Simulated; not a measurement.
# Te6Ba2Y2Ag2, PBE with spin-orbit coupling: a self-consistent calculation at fixed positions

Program: an electronic-structure code (development build), plane waves with its own PAW datasets. The cell is a crystal's, with a point defect. It was generated, and needn't be a real material.

## Input

Lengths are in Å, energies in eV and positions fractional. Keys for the starting density, mixing and convergence are left out.

```yaml
crystal:
  lattice:
    - [4.335767, -0.060838, -0.038418]
    - [2.268816, -7.635872, -0.11058]
    - [0.09727, -0.139443, -11.148362]
  atoms:
    - { symbol: Te, position: [0.768171, 0.434747, 0.768546] }
    - { symbol: Ba, position: [0.234608, 0.459374, 0.282875] }
    - { symbol: "Y", position: [0.026829, 0.964234, 0.039311] }
    - { symbol: "Y", position: [0.079459, 0.038557, 0.495976] }
    - { symbol: Ag, position: [0.427224, 0.063095, 0.756473] }
    - { symbol: Ag, position: [0.580735, 0.94901, 0.236201] }
    - { symbol: Te, position: [0.335932, 0.324037, 0.945183] }
    - { symbol: Te, position: [0.608224, 0.702833, 0.473953] }
    - { symbol: Te, position: [0.604312, 0.756403, 0.072886] }
    - { symbol: Te, position: [0.314032, 0.259653, 0.578071] }
    - { symbol: Ba, position: [0.035333, 0.840165, 0.742595] }
    - { symbol: Te, position: [0.968399, 0.121736, 0.243006] }
kpoints:
  mp_grid: { grid: [4, 3, 2], shift: [0.0, 0.5, 0.0] }
magnetization:
  noncollinear: true
  spin_orbit: true
scf:
  occupations: { method: cold, width: 0.2399 }
hamiltonian:
  pseudopotentials: { kind: paw_fr }
  xc: pbe
basis:
  ecutwfc: 420
```

## Result

- Free energy: -76691.6805 eV per cell, -6390.9734 eV per atom (its zero depends on the PAW datasets)
- Energy extrapolated to zero smearing: -76691.6748 eV per cell
- Valence electrons: 176
- k-points at the start of the run: 14
- Spin: spinor wavefunctions, with every site's spin moment under 0.01 μB

Electrons near each atom are the smooth valence density's integral over a sphere (radii in Å: Te 1.40, Ba 1.40, Y 1.40, Ag 1.40). The spheres may overlap, only waves up to 11 Å⁻¹ are summed, and the values aren't ionic charges.

| Atom | Electrons |
|---|---|
| Te 1 | 14.03 |
| Ba 2 | 7.35 |
| Y 3 | 9.22 |
| Y 4 | 9.15 |
| Ag 5 | 18.33 |
| Ag 6 | 18.48 |
| Te 7 | 14.03 |
| Te 8 | 14.13 |
| Te 9 | 14.48 |
| Te 10 | 14.44 |
| Ba 11 | 7.49 |
| Te 12 | 14.53 |

Long-wave Fourier components of the smooth valence density, as its integral over the cell times exp(-iG·r), in electrons:

| h k l | d, Å | Re | Im |
|---|---|---|---|
| 0 0 1 | 11.145 | 1.70 | 0.57 |
| 0 1 0 | 7.602 | 34.2 | -11.5 |
| 0 1 1 | 6.352 | 20.7 | -13.4 |
| 0 1 -1 | 6.210 | -17.7 | 19.7 |
| 0 0 2 | 5.572 | -17.8 | -10.1 |
| 0 1 2 | 4.547 | -12.5 | -1.09 |
| 0 1 -2 | 4.443 | -25.2 | 28.6 |
| 1 1 0 | 4.198 | -31.5 | -16.5 |
| 1 0 0 | 4.139 | -24.3 | -2.75 |
| 1 1 1 | 3.959 | -0.12 | 3.56 |
| 1 1 -1 | 3.899 | 3.43 | 15.8 |
| 1 0 1 | 3.892 | 11.3 | -2.13 |
| 1 0 -1 | 3.868 | -14.7 | 10.7 |
| 0 2 0 | 3.801 | 5.51 | 6.83 |

This state isn't known to be the ground state.
